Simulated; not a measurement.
# HgMnF6, a composed functional: a self-consistent calculation at fixed positions

Program: an electronic-structure code (development build), plane waves with its own PAW datasets. The cell is disordered. It was generated, and needn't be a real material.

## Input

Lengths are in Å, energies in eV and positions fractional. Keys for the starting density, mixing and convergence are left out.

```yaml
crystal:
  lattice:
    - [4.744649, 0.468491, -0.011948]
    - [-0.477475, 6.081901, 0.341549]
    - [-0.092937, 1.164739, 4.391029]
  atoms:
    - { symbol: Hg, position: [0.28812, 0.614506, 0.1348] }
    - { symbol: Mn, position: [0.400542, 0.197974, 0.809998] }
    - { symbol: F, position: [0.719771, 0.993432, 0.327798] }
    - { symbol: F, position: [0.861275, 0.910427, 0.89047] }
    - { symbol: F, position: [0.102911, 0.144298, 0.333254] }
    - { symbol: F, position: [0.066106, 0.790768, 0.560669] }
    - { symbol: F, position: [0.86079, 0.382024, 0.472322] }
    - { symbol: F, position: [0.830606, 0.4629, 0.905874] }
kpoints:
  mp_grid: { grid: [4, 3, 4], shift: [0.0, 0.0, 0.5] }
magnetization:
  spin_polarized: false
scf:
  occupations: { method: gaussian, width: 0.0522 }
  lower_state_search: "off"
hamiltonian:
  pseudopotentials: { kind: paw }
  xc: { exchange: r2scan, correlation: pbe }
basis:
  ecutwfc: 500
```

## Result

- Free energy: -22567.7150 eV per cell, -2820.9644 eV per atom (its zero depends on the PAW datasets)
- Energy extrapolated to zero smearing: -22567.6982 eV per cell
- Valence electrons: 77
- k-points at the start of the run: 24
- Spin: not polarised

Electrons near each atom are the smooth valence density's integral over a sphere (radii in Å: Hg 1.40, Mn 1.40, F 0.96). The spheres may overlap, only waves up to 11 Å⁻¹ are summed, and the values aren't ionic charges.

| Atom | Electrons |
|---|---|
| Hg 1 | 18.09 |
| Mn 2 | 13.25 |
| F 3 | 6.48 |
| F 4 | 6.50 |
| F 5 | 6.50 |
| F 6 | 6.49 |
| F 7 | 6.50 |
| F 8 | 6.52 |

Long-wave Fourier components of the smooth valence density, as the integral over the cell of the density times exp(-iG·r), in electrons:

| h k l | d, Å | Re | Im |
|---|---|---|---|
| 0 1 0 | 5.806 | -2.12 | -1.97 |
| 1 0 0 | 4.767 | 7.24 | -7.44 |
| 0 0 1 | 4.319 | 6.68 | -2.76 |
| 0 1 1 | 4.135 | 0.70 | 9.33 |
| 1 1 0 | 3.721 | 4.41 | 13.5 |
| 1 -1 0 | 3.648 | -3.63 | 0.05 |
| 1 0 -1 | 3.207 | -4.34 | -2.85 |
| 1 0 1 | 3.194 | -15.9 | -9.67 |
| 1 1 1 | 3.140 | -2.82 | -5.17 |
| 1 -1 -1 | 3.107 | -24.7 | -0.96 |
| 0 1 -1 | 3.042 | -15.4 | 0.20 |
| 0 2 0 | 2.903 | 0.48 | -7.82 |
| 0 2 1 | 2.855 | -5.89 | -19.4 |
| 1 1 -1 | 2.580 | 3.11 | 19.5 |

This state isn't known to be the ground state. Spin polarisation was switched off, and a magnetic state may lie much lower.
